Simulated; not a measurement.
# O6F2Be4B2, a composed functional: a self-consistent calculation at fixed positions

Program: an electronic-structure code (development build), plane waves with its own PAW datasets. The cell is disordered. It was generated, and needn't be a real material.

## Input

Lengths are in Å, energies in eV and positions fractional. Keys for the starting density, mixing and convergence are left out.

```yaml
crystal:
  lattice:
    - [5.931793, -0.110106, 0.119978]
    - [-0.254428, 5.025095, 0.421931]
    - [-0.921381, 0.134169, 5.356561]
  atoms:
    - { symbol: O, position: [0.666606, 0.351867, 0.364483] }
    - { symbol: O, position: [0.288096, 0.602664, 0.305991] }
    - { symbol: F, position: [0.108678, 0.936338, 0.256729] }
    - { symbol: F, position: [0.339202, 0.207286, 0.360221] }
    - { symbol: Be, position: [0.84535, 0.20569, 0.030496] }
    - { symbol: Be, position: [0.611129, 0.76782, 0.128655] }
    - { symbol: Be, position: [0.62096, 0.642615, 0.655512] }
    - { symbol: Be, position: [0.150518, 0.326816, 0.703972] }
    - { symbol: B, position: [0.287436, 0.841901, 0.77133] }
    - { symbol: B, position: [0.967543, 0.683943, 0.969654] }
    - { symbol: O, position: [0.536026, 0.183957, 0.698874] }
    - { symbol: O, position: [0.83206, 0.044791, 0.600328] }
    - { symbol: O, position: [0.454992, 0.310241, 0.027783] }
    - { symbol: O, position: [0.932126, 0.638928, 0.437009] }
kpoints:
  mp_grid: { grid: [3, 4, 4], shift: [0.0, 0.0, 0.0] }
magnetization:
  spin_polarized: false
scf:
  occupations: { method: fermi_dirac, width: 0.0552 }
  lower_state_search: "off"
hamiltonian:
  pseudopotentials: { kind: paw }
  xc: { exchange: { slater: 0.45, pbe: 0.55 }, correlation: pbe }
basis:
  ecutwfc: 420
```

## Result

- Free energy: -5569.1488 eV per cell, -397.7963 eV per atom (its zero depends on the PAW datasets)
- Energy extrapolated to zero smearing: -5569.0987 eV per cell
- Valence electrons: 64
- k-points at the start of the run: 26
- Spin: not polarised

Electrons near each atom are the smooth valence density's integral over a sphere (radii in Å: O 0.95, F 0.96, Be 1.31, B 1.15). The spheres may overlap, only waves up to 11 Å⁻¹ are summed, and the values aren't ionic charges.

| Atom | Electrons |
|---|---|
| O 1 | 5.23 |
| O 2 | 5.22 |
| F 3 | 6.51 |
| F 4 | 6.50 |
| Be 5 | 1.08 |
| Be 6 | 1.14 |
| Be 7 | 1.14 |
| Be 8 | 1.03 |
| B 9 | 1.97 |
| B 10 | 2.00 |
| O 11 | 5.26 |
| O 12 | 5.24 |
| O 13 | 5.24 |
| O 14 | 5.25 |

Long-wave Fourier components of the smooth valence density, as the integral over the cell of the density times exp(-iG·r), in electrons:

| h k l | d, Å | Re | Im |
|---|---|---|---|
| 1 0 0 | 5.859 | -4.08 | -3.53 |
| 0 0 1 | 5.345 | -12.1 | -11.6 |
| 0 1 0 | 5.009 | 1.47 | -8.28 |
| 1 0 -1 | 4.265 | 6.30 | -0.87 |
| 1 -1 0 | 3.907 | 1.95 | -17.8 |
| 0 1 1 | 3.867 | 0.91 | 6.47 |
| 1 1 0 | 3.715 | 6.78 | 16.4 |
| 1 0 1 | 3.694 | -13.7 | -6.98 |
| 0 1 -1 | 3.474 | -3.46 | -4.19 |
| 1 -1 -1 | 3.463 | 10.7 | 6.80 |
| 1 1 -1 | 3.068 | 2.24 | 2.52 |
| 1 1 1 | 3.034 | -1.27 | -6.74 |
| 2 0 0 | 2.930 | 0.78 | 5.64 |
| 1 -1 1 | 2.915 | -5.64 | -3.72 |

This state isn't known to be the ground state.
